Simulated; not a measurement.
# C5PNH10, r2SCAN: a self-consistent calculation at fixed positions

Program: an electronic-structure code (development build), plane waves with its own PAW datasets. The system is an isolated atom, molecule or cluster in a periodic box.

## Input

Lengths are in Å, energies in eV and positions fractional. Keys for the starting density, mixing and convergence are left out.

```yaml
crystal:
  lattice:
    - [15.382762, 0.0, 0.0]
    - [0.0, 16.562944, 0.0]
    - [0.0, 0.0, 14.641959]
  atoms:
    - { symbol: C, position: [0.519333775, 0.565593603, 0.423951635] }
    - { symbol: P, position: [0.553451532, 0.471677644, 0.479035345] }
    - { symbol: "N", position: [0.450911584, 0.437305847, 0.514201476] }
    - { symbol: C, position: [0.406582175, 0.495256, 0.574400575] }
    - { symbol: C, position: [0.494072816, 0.626231112, 0.388284883] }
    - { symbol: C, position: [0.590140012, 0.515797298, 0.585249285] }
    - { symbol: C, position: [0.462519354, 0.361728486, 0.566174814] }
    - { symbol: H, position: [0.341986877, 0.47585034, 0.585491659] }
    - { symbol: H, position: [0.440171072, 0.499277834, 0.637946605] }
    - { symbol: H, position: [0.404677877, 0.553207167, 0.541752065] }
    - { symbol: H, position: [0.472067645, 0.682381188, 0.359289528] }
    - { symbol: H, position: [0.552738362, 0.567262377, 0.601763006] }
    - { symbol: H, position: [0.658013123, 0.535513878, 0.579046022] }
    - { symbol: H, position: [0.585602786, 0.472239893, 0.640710472] }
    - { symbol: H, position: [0.494815769, 0.317618812, 0.526148279] }
    - { symbol: H, position: [0.500822147, 0.375640574, 0.626443369] }
    - { symbol: H, position: [0.400338863, 0.339711301, 0.589227232] }
kpoints:
  mp_grid: { grid: [1, 1, 1], shift: [0.0, 0.0, 0.0] }
magnetization:
  spin_polarized: false
scf:
  occupations: { method: cold, width: 0.0326 }
  lower_state_search: "off"
hamiltonian:
  pseudopotentials: { kind: paw }
  xc: r2scan
basis:
  ecutwfc: 500
```

## Result

- Free energy: -2560.5970 eV per cell, -150.6234 eV per atom (its zero depends on the PAW datasets)
- Energy extrapolated to zero smearing: -2560.5970 eV per cell
- Valence electrons: 40
- k-points at the start of the run: 1
- Spin: not polarised

Electrons near each atom are the smooth valence density's integral over a sphere (radii in Å: C 1.06, P 1.39, N 1.02, H 0.66). The spheres may overlap, only waves up to 11 Å⁻¹ are summed, and the values aren't ionic charges.

| Atom | Electrons |
|---|---|
| C 1 | 4.47 |
| P 2 | 5.52 |
| N 3 | 5.41 |
| C 4 | 4.80 |
| C 5 | 4.52 |
| C 6 | 4.62 |
| C 7 | 4.75 |
| H 8 | 0.93 |
| H 9 | 0.93 |
| H 10 | 0.91 |
| H 11 | 0.84 |
| H 12 | 0.92 |
| H 13 | 0.86 |
| H 14 | 0.87 |
| H 15 | 0.92 |
| H 16 | 0.90 |
| H 17 | 0.90 |

Long-wave Fourier components of the smooth valence density, as its integral over the cell times exp(-iG·r), in electrons:

| h k l | d, Å | Re | Im |
|---|---|---|---|
| 0 1 0 | 16.563 | -33.9 | -2.04 |
| 1 0 0 | 15.383 | -35.7 | -1.40 |
| 0 0 1 | 14.642 | -34.3 | 4.60 |
| 1 1 0 | 11.271 | 28.1 | 2.46 |
| 1 -1 0 | 11.271 | 31.8 | -1.09 |
| 0 1 1 | 10.970 | 34.2 | -2.06 |
| 0 1 -1 | 10.970 | 24.2 | 7.23 |
| 1 0 1 | 10.606 | 31.4 | -1.85 |
| 1 0 -1 | 10.606 | 29.9 | 4.61 |
| 1 1 1 | 8.931 | -29.5 | -0.65 |
| 1 1 -1 | 8.931 | -18.7 | -5.52 |
| 1 -1 1 | 8.931 | -23.3 | 5.82 |
| 1 -1 -1 | 8.931 | -31.8 | -2.70 |
| 0 2 0 | 8.281 | 20.1 | 2.31 |

This state isn't known to be the ground state.
